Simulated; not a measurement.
# CrB2Al2, r2SCAN: a self-consistent calculation at fixed positions

Program: an electronic-structure code (development build), plane waves with its own PAW datasets. The cell is a known structure type with other elements put in, then strained and with its atoms displaced. It was generated, and needn't be a real material.

## Input

Lengths are in Å, energies in eV and positions fractional. Keys for the starting density, mixing and convergence are left out.

```yaml
crystal:
  lattice:
    - [1.738159, 3.061909, -0.044559]
    - [-1.656496, 3.014761, -0.017306]
    - [-0.047315, -0.062013, 6.250227]
  atoms:
    - { symbol: Cr, position: [0.965332, 0.000361, 0.979303] }
    - { symbol: B, position: [0.359813, 0.345881, 0.253193] }
    - { symbol: B, position: [0.640205, 0.681097, 0.745728] }
    - { symbol: Al, position: [0.344916, 0.265403, 0.624342] }
    - { symbol: Al, position: [0.687665, 0.644302, 0.352057] }
kpoints:
  mp_grid: { grid: [6, 6, 3], shift: [0.0, 0.0, 0.5] }
magnetization:
  spin_polarized: false
scf:
  occupations: { method: cold, width: 0.0168 }
  lower_state_search: "off"
hamiltonian:
  pseudopotentials: { kind: paw }
  xc: r2scan
basis:
  ecutwfc: 500
```

## Result

- Free energy: -4773.2807 eV per cell, -954.6561 eV per atom (its zero depends on the PAW datasets)
- Energy extrapolated to zero smearing: -4773.2806 eV per cell
- Valence electrons: 26
- k-points at the start of the run: 56
- Spin: not polarised

Electrons near each atom are the smooth valence density's integral over a sphere (radii in Å: Cr 1.40, B 1.15, Al 1.40). The spheres may overlap, only waves up to 11 Å⁻¹ are summed, and the values aren't ionic charges.

| Atom | Electrons |
|---|---|
| Cr 1 | 12.94 |
| B 2 | 2.89 |
| B 3 | 2.91 |
| Al 4 | 2.70 |
| Al 5 | 2.68 |

Long-wave Fourier components of the smooth valence density, as its integral over the cell times exp(-iG·r), in electrons:

| h k l | d, Å | Re | Im |
|---|---|---|---|
| 0 0 1 | 6.249 | 9.64 | 1.43 |
| 0 0 2 | 3.124 | 5.89 | 2.46 |
| 1 1 0 | 3.037 | 7.42 | 2.00 |
| 1 0 0 | 2.997 | 6.71 | 2.09 |
| 0 1 0 | 2.929 | 7.51 | 0.02 |
| 1 1 -1 | 2.753 | 7.12 | 1.09 |
| 1 0 -1 | 2.727 | 10.4 | 0.82 |
| 1 1 1 | 2.711 | 10.4 | 2.70 |
| 1 0 1 | 2.678 | 6.87 | 2.93 |
| 0 1 1 | 2.656 | 6.92 | 1.49 |
| 0 1 -1 | 2.648 | 10.2 | -1.47 |
| 1 1 -2 | 2.200 | 7.85 | -0.41 |
| 1 0 -2 | 2.188 | 7.78 | -0.32 |
| 1 1 2 | 2.156 | 6.39 | 3.19 |

This state isn't known to be the ground state.
